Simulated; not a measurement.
# Ni2LiSn, a composed functional: a self-consistent calculation at fixed positions

Program: an electronic-structure code (development build), plane waves with its own PAW datasets. The cell matches entry 7222889 of the Crystallography Open Database, at 1.041 times its volume per atom.

## Input

Lengths are in Å, energies in eV and positions fractional. Keys for the starting density, mixing and convergence are left out.

```yaml
crystal:
  lattice:
    - [0.0, 3.021928, 3.021928]
    - [3.021928, 0.0, 3.021928]
    - [3.021928, 3.021928, 0.0]
  atoms:
    - { symbol: Ni, position: [0.25, 0.25, 0.25] }
    - { symbol: Ni, position: [0.75, 0.75, 0.75] }
    - { symbol: Li, position: [0.5, 0.5, 0.5] }
    - { symbol: Sn, position: [0.0, 0.0, 0.0] }
kpoints:
  mp_grid: { grid: [3, 3, 3], shift: [0, 0, 0] }
magnetization:
  spin_polarized: false
scf:
  occupations: { method: fermi_dirac }
hamiltonian:
  pseudopotentials: { kind: paw }
  xc:
    exchange: pbe
    correlation: pbe
    exx: { coeff: 0.126, omega: 0.102 }
basis:
  ecutwfc: 420
```

## Result

The hybrid ran on the mesh above. Its free energy and density were then corrected to a 5×5×5 mesh, by adding the change that a PBE run showed between the two meshes.

- Free energy: -17909.4616 eV per cell, -4477.3654 eV per atom (its zero depends on the PAW datasets)
- Valence electrons: 53
- k-points at the start of the run: 4
- Spin: not polarised

Electrons near each atom are the smooth valence density's integral over a sphere (radii in Å: Ni 1.38, Li 1.40, Sn 1.40). The spheres may overlap, only waves up to 11 Å⁻¹ are summed, and the values aren't ionic charges.

| Atom | Electrons |
|---|---|
| Ni 1 | 17.63 |
| Ni 2 | 17.63 |
| Li 3 | 3.14 |
| Sn 4 | 12.54 |

Long-wave Fourier components of the smooth valence density, as its integral over the cell times exp(-iG·r), in electrons:

| h k l | d, Å | Re | Im |
|---|---|---|---|
| 0 0 1 | 3.489 | 7.11 | 0.00 |
| 0 1 0 | 3.489 | 7.11 | 0.00 |
| 1 0 0 | 3.489 | 7.11 | 0.00 |
| 1 1 1 | 3.489 | 7.11 | 0.00 |
| 0 1 1 | 3.022 | -17.3 | 0.00 |
| 1 0 1 | 3.022 | -17.3 | 0.00 |
| 1 1 0 | 3.022 | -17.3 | 0.00 |
| 0 1 -1 | 2.137 | 29.4 | 0.00 |
| 1 0 -1 | 2.137 | 29.4 | 0.00 |
| 1 1 2 | 2.137 | 29.4 | 0.00 |
| 1 2 1 | 2.137 | 29.4 | 0.00 |
| 1 -1 0 | 2.137 | 29.4 | 0.00 |
| 2 1 1 | 2.137 | 29.4 | 0.00 |
| 0 1 2 | 1.822 | 3.15 | 0.00 |

This state isn't known to be the ground state.
